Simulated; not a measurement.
# RuAl2Se4, r2SCAN with spin-orbit coupling: a self-consistent calculation at fixed positions

Program: an electronic-structure code (development build), plane waves with its own PAW datasets. The cell is a crystal's, with a point defect. It was generated, and needn't be a real material.

## Input

Lengths are in Å, energies in eV and positions fractional. Keys for the starting density, mixing and convergence are left out.

```yaml
crystal:
  lattice:
    - [0.029167, 5.390552, -0.028701]
    - [5.306848, 0.029167, 0.030879]
    - [2.637426, 2.738285, -5.211234]
  atoms:
    - { symbol: Ru, position: [0.99233, 0.004457, 0.003673] }
    - { symbol: Al, position: [0.768842, 0.270288, 0.501465] }
    - { symbol: Se, position: [0.402789, 0.394536, 0.736869] }
    - { symbol: Se, position: [0.62019, 0.136896, 0.256561] }
    - { symbol: Se, position: [0.870456, 0.890921, 0.747194] }
    - { symbol: Se, position: [0.127019, 0.633558, 0.252017] }
    - { symbol: Al, position: [0.493195, 0.495433, 0.994824] }
kpoints:
  mp_grid: { grid: [4, 4, 4], shift: [0.0, 0.5, 0.0] }
magnetization:
  noncollinear: true
  spin_orbit: true
scf:
  occupations: { method: fermi_dirac }
hamiltonian:
  pseudopotentials: { kind: paw_fr }
  xc: r2scan
basis:
  ecutwfc: 500
```

## Result

- Free energy: -28866.1292 eV per cell, -4123.7327 eV per atom (its zero depends on the PAW datasets)
- Energy extrapolated to zero smearing: -28866.0463 eV per cell
- Valence electrons: 86
- k-points at the start of the run: 32
- Spin: spinor wavefunctions, with every site's spin moment under 0.01 μB

Electrons near each atom are the smooth valence density's integral over a sphere (radii in Å: Ru 1.40, Al 1.40, Se 1.40). The spheres may overlap, only waves up to 11 Å⁻¹ are summed, and the values aren't ionic charges.

| Atom | Electrons |
|---|---|
| Ru 1 | 15.40 |
| Al 2 | 2.80 |
| Se 3 | 15.48 |
| Se 4 | 15.43 |
| Se 5 | 15.47 |
| Se 6 | 15.49 |
| Al 7 | 2.65 |

Long-wave Fourier components of the smooth valence density, as its integral over the cell times exp(-iG·r), in electrons:

| h k l | d, Å | Re | Im |
|---|---|---|---|
| 0 0 1 | 5.212 | 11.2 | -0.27 |
| 1 0 1 | 4.809 | 9.76 | -2.38 |
| 1 0 0 | 4.767 | 9.34 | 3.67 |
| 0 1 0 | 4.752 | 10.8 | -1.77 |
| 0 1 1 | 4.707 | 11.6 | 1.55 |
| 1 1 1 | 3.802 | 11.6 | 1.65 |
| 1 -1 0 | 3.761 | 11.3 | 0.02 |
| 1 -1 1 | 3.073 | 7.96 | 44.8 |
| 1 1 0 | 3.073 | 16.2 | 44.0 |
| 1 1 2 | 3.071 | 6.63 | -44.5 |
| 1 -1 -1 | 3.027 | 12.7 | -42.7 |
| 1 0 2 | 2.935 | 9.64 | -0.34 |
| 0 1 -1 | 2.923 | 9.73 | 0.88 |
| 1 0 -1 | 2.906 | 11.7 | 1.64 |

A later search on this cell and these settings reached a lower state, so the state above isn't the ground state.
